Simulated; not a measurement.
# WCu2S4, r2SCAN: a self-consistent calculation at fixed positions

Program: an electronic-structure code (development build), plane waves with its own PAW datasets. The cell is strained, with displaced atoms. It was generated, and needn't be a real material.

## Input

Lengths are in Å, energies in eV and positions fractional. Keys for the starting density, mixing and convergence are left out.

```yaml
crystal:
  lattice:
    - [-0.024921, 5.422135, 0.011812]
    - [5.24614, -0.024921, 0.069184]
    - [2.546634, 2.687684, -4.822981]
  atoms:
    - { symbol: W, position: [0.976076, 0.986153, 0.993451] }
    - { symbol: Cu, position: [0.973803, 0.455769, 0.007817] }
    - { symbol: Cu, position: [0.531073, 0.05585, 0.984547] }
    - { symbol: S, position: [0.359413, 0.356692, 0.767201] }
    - { symbol: S, position: [0.6437, 0.183905, 0.212352] }
    - { symbol: S, position: [0.865172, 0.852612, 0.762732] }
    - { symbol: S, position: [0.117071, 0.650878, 0.25667] }
kpoints:
  mp_grid: { grid: [4, 4, 4], shift: [0.0, 0.0, 0.5] }
magnetization:
  spin_polarized: false
scf:
  occupations: { method: fermi_dirac, width: 0.1226 }
hamiltonian:
  pseudopotentials: { kind: paw }
  xc: r2scan
basis:
  ecutwfc: 500
```

## Result

- Free energy: -27284.2690 eV per cell, -3897.7527 eV per atom (its zero depends on the PAW datasets)
- Energy extrapolated to zero smearing: -27284.2672 eV per cell
- Valence electrons: 76
- k-points at the start of the run: 32
- Spin: not polarised

Electrons near each atom are the smooth valence density's integral over a sphere (radii in Å: W 1.40, Cu 1.40, S 1.32). The spheres may overlap, only waves up to 11 Å⁻¹ are summed, and the values aren't ionic charges.

| Atom | Electrons |
|---|---|
| W 1 | 13.09 |
| Cu 2 | 19.70 |
| Cu 3 | 19.30 |
| S 4 | 5.64 |
| S 5 | 6.23 |
| S 6 | 5.71 |
| S 7 | 5.42 |

Long-wave Fourier components of the smooth valence density, as the integral over the cell of the density times exp(-iG·r), in electrons:

| h k l | d, Å | Re | Im |
|---|---|---|---|
| 0 0 1 | 4.862 | 46.0 | 1.30 |
| 1 0 0 | 4.745 | 11.1 | 7.97 |
| 1 0 1 | 4.726 | 9.90 | 5.91 |
| 0 1 0 | 4.668 | 9.11 | -9.89 |
| 0 1 1 | 4.566 | 10.1 | -7.12 |
| 1 -1 0 | 3.788 | -22.2 | -2.04 |
| 1 1 1 | 3.752 | -20.3 | 1.09 |
| 1 -1 1 | 3.011 | -22.2 | 9.70 |
| 1 1 0 | 3.003 | -18.0 | 13.1 |
| 1 -1 -1 | 2.965 | -20.8 | -9.93 |
| 1 1 2 | 2.939 | -20.8 | -7.75 |
| 0 1 -1 | 2.790 | 6.52 | -11.4 |
| 1 0 -1 | 2.788 | 6.22 | 8.53 |
| 1 0 2 | 2.776 | 6.88 | 3.25 |

This state isn't known to be the ground state.
